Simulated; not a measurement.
# Au2YbSi2, HSE06: a self-consistent calculation at fixed positions

Program: an electronic-structure code (development build), plane waves with its own PAW datasets. The cell matches entry 1510465 of the Crystallography Open Database, at 1.044 times its volume per atom.

## Input

Lengths are in Å, energies in eV and positions fractional. Keys for the starting density, mixing and convergence are left out.

```yaml
crystal:
  lattice:
    - [0.0, 4.348797, 0.0]
    - [4.348797, 0.0, 0.0]
    - [2.174398, 2.174398, -5.097435]
  atoms:
    - { symbol: Au, position: [0.75, 0.25, 0.5] }
    - { symbol: Au, position: [0.25, 0.75, 0.5] }
    - { symbol: Yb, position: [0.0, 0.0, 0.0] }
    - { symbol: Si, position: [0.375, 0.375, 0.25] }
    - { symbol: Si, position: [0.625, 0.625, 0.75] }
kpoints:
  mp_grid: { grid: [3, 3, 2], shift: [0, 0, 0] }
magnetization:
  spin_polarized: false
scf:
  occupations: { method: fermi_dirac, width: 0.0538 }
hamiltonian:
  pseudopotentials: { kind: paw }
  xc: hse06
basis:
  ecutwfc: 420
```

## Result

The hybrid ran on the mesh above. Its free energy and density were then corrected to a 5×5×4 mesh, by adding the change that a PBE run showed between the two meshes.

- Free energy: -41373.1489 eV per cell, -8274.6298 eV per atom (its zero depends on the PAW datasets)
- Valence electrons: 70
- k-points at the start of the run: 8
- Spin: not polarised

Electrons near each atom are the smooth valence density's integral over a sphere (radii in Å: Au 1.40, Yb 1.40, Si 1.40). The spheres may overlap, only waves up to 11 Å⁻¹ are summed, and the values aren't ionic charges.

| Atom | Electrons |
|---|---|
| Au 1 | 18.08 |
| Au 2 | 18.08 |
| Yb 3 | 22.04 |
| Si 4 | 3.49 |
| Si 5 | 3.49 |

Long-wave Fourier components of the smooth valence density, as its integral over the cell times exp(-iG·r), in electrons:

| h k l | d, Å | Re | Im |
|---|---|---|---|
| 0 0 1 | 5.097 | -11.2 | 0.00 |
| 0 1 0 | 4.000 | 16.2 | 0.00 |
| 0 1 1 | 4.000 | 16.2 | 0.00 |
| 1 0 0 | 4.000 | 16.2 | 0.00 |
| 1 0 1 | 4.000 | 16.2 | 0.00 |
| 1 -1 0 | 3.075 | -4.99 | 0.00 |
| 1 1 1 | 3.075 | -4.97 | 0.00 |
| 0 1 2 | 2.678 | 16.3 | 0.00 |
| 0 1 -1 | 2.678 | 16.3 | 0.00 |
| 1 0 2 | 2.678 | 16.3 | 0.00 |
| 1 0 -1 | 2.678 | 16.3 | 0.00 |
| 1 1 0 | 2.633 | 35.8 | 0.00 |
| 1 1 2 | 2.633 | 35.8 | 0.00 |
| 1 -1 1 | 2.633 | 35.8 | 0.00 |

This state isn't known to be the ground state.
